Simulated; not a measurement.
# Fe2O2Cl2, HSE06: a self-consistent calculation at fixed positions

Program: an electronic-structure code (development build), plane waves with its own PAW datasets. The cell matches entry 1010309 of the Crystallography Open Database, at 0.983 times its volume per atom.

## Input

Lengths are in Å, energies in eV and positions fractional. Keys for the starting density, mixing and convergence are left out.

```yaml
crystal:
  lattice:
    - [3.729127, 0.0, 0.0]
    - [0.0, 7.90575, 0.0]
    - [0.0, 0.0, 3.281632]
  atoms:
    - { symbol: Fe, position: [0.0, 0.097, 0.5], spin: 4.0 }
    - { symbol: Fe, position: [0.5, 0.903, 0.0], spin: 4.0 }
    - { symbol: O, position: [0.0, 0.917, 0.0], spin: 0.0 }
    - { symbol: O, position: [0.5, 0.083, 0.5], spin: 0.0 }
    - { symbol: Cl, position: [0.0, 0.305, 0.0], spin: 0.0 }
    - { symbol: Cl, position: [0.5, 0.695, 0.5], spin: 0.0 }
kpoints:
  mp_grid: { grid: [5, 3, 6], shift: [0, 0, 0] }
magnetization:
  spin_polarized: true
scf:
  occupations: { method: fermi_dirac, width: 0.0937 }
hamiltonian:
  pseudopotentials: { kind: paw }
  xc: hse06
basis:
  ecutwfc: 420
```

## Result

- Free energy: -12255.3641 eV per cell, -2042.5607 eV per atom (its zero depends on the PAW datasets)
- Energy extrapolated to zero smearing: -12255.3641 eV per cell
- Valence electrons: 58
- k-points at the start of the run: 24
- Spin: collinear
- Total spin moment of the cell: about 10.0 μB

Electrons near each atom are the smooth valence density's integral over a sphere (radii in Å: Fe 1.40, O 0.95, Cl 1.28). The spheres may overlap, only waves up to 11 Å⁻¹ are summed, and the values aren't ionic charges. The spin moments are the program's own, from other spheres that don't overlap.

| Atom | Electrons | Spin moment, μB |
|---|---|---|
| Fe 1 | 15.92 | 3.86 |
| Fe 2 | 15.92 | 3.86 |
| O 3 | 5.81 | 0.42 |
| O 4 | 5.81 | 0.42 |
| Cl 5 | 6.30 | 0.23 |
| Cl 6 | 6.30 | 0.23 |

Long-wave Fourier components of the smooth valence density, as its integral over the cell times exp(-iG·r), in electrons:

| h k l | d, Å | Re | Im |
|---|---|---|---|
| 0 1 0 | 7.906 | 30.1 | 0.00 |
| 0 2 0 | 3.953 | 6.48 | 0.00 |
| 1 1 0 | 3.373 | 0.00 | -16.3 |
| 1 -1 0 | 3.373 | 0.00 | 16.3 |
| 0 1 1 | 3.031 | 0.00 | 10.6 |
| 0 1 -1 | 3.031 | 0.00 | 10.6 |
| 1 2 0 | 2.712 | 0.00 | -8.83 |
| 1 -2 0 | 2.712 | 0.00 | 8.83 |
| 0 3 0 | 2.635 | -0.39 | 0.00 |
| 0 2 1 | 2.525 | 0.00 | 29.0 |
| 0 2 -1 | 2.525 | 0.00 | 29.0 |
| 1 0 1 | 2.464 | -6.97 | 0.00 |
| 1 0 -1 | 2.464 | -6.97 | 0.00 |
| 1 1 1 | 2.352 | -10.7 | 0.00 |

This state isn't known to be the ground state. A hybrid can settle in a wrong state on a partly filled d or f shell, so these values are doubtful.
